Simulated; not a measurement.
# WCu2S4, r2SCAN with spin-orbit coupling: a self-consistent calculation at fixed positions

Program: an electronic-structure code (development build), plane waves with its own PAW datasets. The cell matches entry 7117863 of the Crystallography Open Database, at 0.994 times its volume per atom.

## Input

Lengths are in Å, energies in eV and positions fractional. Keys for the starting density, mixing and convergence are left out.

```yaml
crystal:
  lattice:
    - [0.0, 5.433195, 0.0]
    - [5.433195, 0.0, 0.0]
    - [2.716598, 2.716598, -5.0241]
  atoms:
    - { symbol: W, position: [0.0, 0.0, 0.0] }
    - { symbol: Cu, position: [0.0, 0.5, 0.0] }
    - { symbol: Cu, position: [0.5, 0.0, 0.0] }
    - { symbol: S, position: [0.357, 0.357, 0.7622] }
    - { symbol: S, position: [0.643, 0.1192, 0.2378] }
    - { symbol: S, position: [0.8808, 0.8808, 0.7622] }
    - { symbol: S, position: [0.1192, 0.643, 0.2378] }
kpoints:
  mp_grid: { grid: [4, 4, 4], shift: [0.0, 0.0, 0.0] }
magnetization:
  noncollinear: true
  spin_orbit: true
scf:
  occupations: { method: fermi_dirac, width: 0.0933 }
hamiltonian:
  pseudopotentials: { kind: paw_fr }
  xc: r2scan
basis:
  ecutwfc: 500
```

## Result

- Free energy: -27257.8453 eV per cell, -3893.9779 eV per atom (its zero depends on the PAW datasets)
- Energy extrapolated to zero smearing: -27257.8452 eV per cell
- Valence electrons: 76
- k-points at the start of the run: 13
- Spin: spinor wavefunctions, with every site's spin moment under 0.01 μB

Electrons near each atom are the smooth valence density's integral over a sphere (radii in Å: W 1.40, Cu 1.40, S 1.32). The spheres may overlap, only waves up to 11 Å⁻¹ are summed, and the values aren't ionic charges.

| Atom | Electrons |
|---|---|
| W 1 | 13.13 |
| Cu 2 | 18.97 |
| Cu 3 | 18.97 |
| S 4 | 5.58 |
| S 5 | 5.58 |
| S 6 | 5.58 |
| S 7 | 5.58 |

Long-wave Fourier components of the smooth valence density, as its integral over the cell times exp(-iG·r), in electrons:

| h k l | d, Å | Re | Im |
|---|---|---|---|
| 0 0 1 | 5.024 | 46.2 | 0.00 |
| 0 1 0 | 4.779 | 11.4 | 0.00 |
| 0 1 1 | 4.779 | 11.4 | 0.00 |
| 1 0 0 | 4.779 | 11.4 | 0.00 |
| 1 0 1 | 4.779 | 11.4 | 0.00 |
| 1 -1 0 | 3.842 | -22.6 | 0.00 |
| 1 1 1 | 3.842 | -22.6 | 0.00 |
| 1 1 2 | 3.052 | -21.9 | -10.7 |
| 1 -1 1 | 3.052 | -21.9 | 10.7 |
| 1 -1 -1 | 3.052 | -21.9 | -10.7 |
| 1 1 0 | 3.052 | -21.9 | 10.7 |
| 0 1 2 | 2.851 | 6.38 | 0.00 |
| 1 0 2 | 2.851 | 6.38 | 0.00 |
| 0 1 -1 | 2.851 | 6.38 | 0.00 |

This state isn't known to be the ground state.
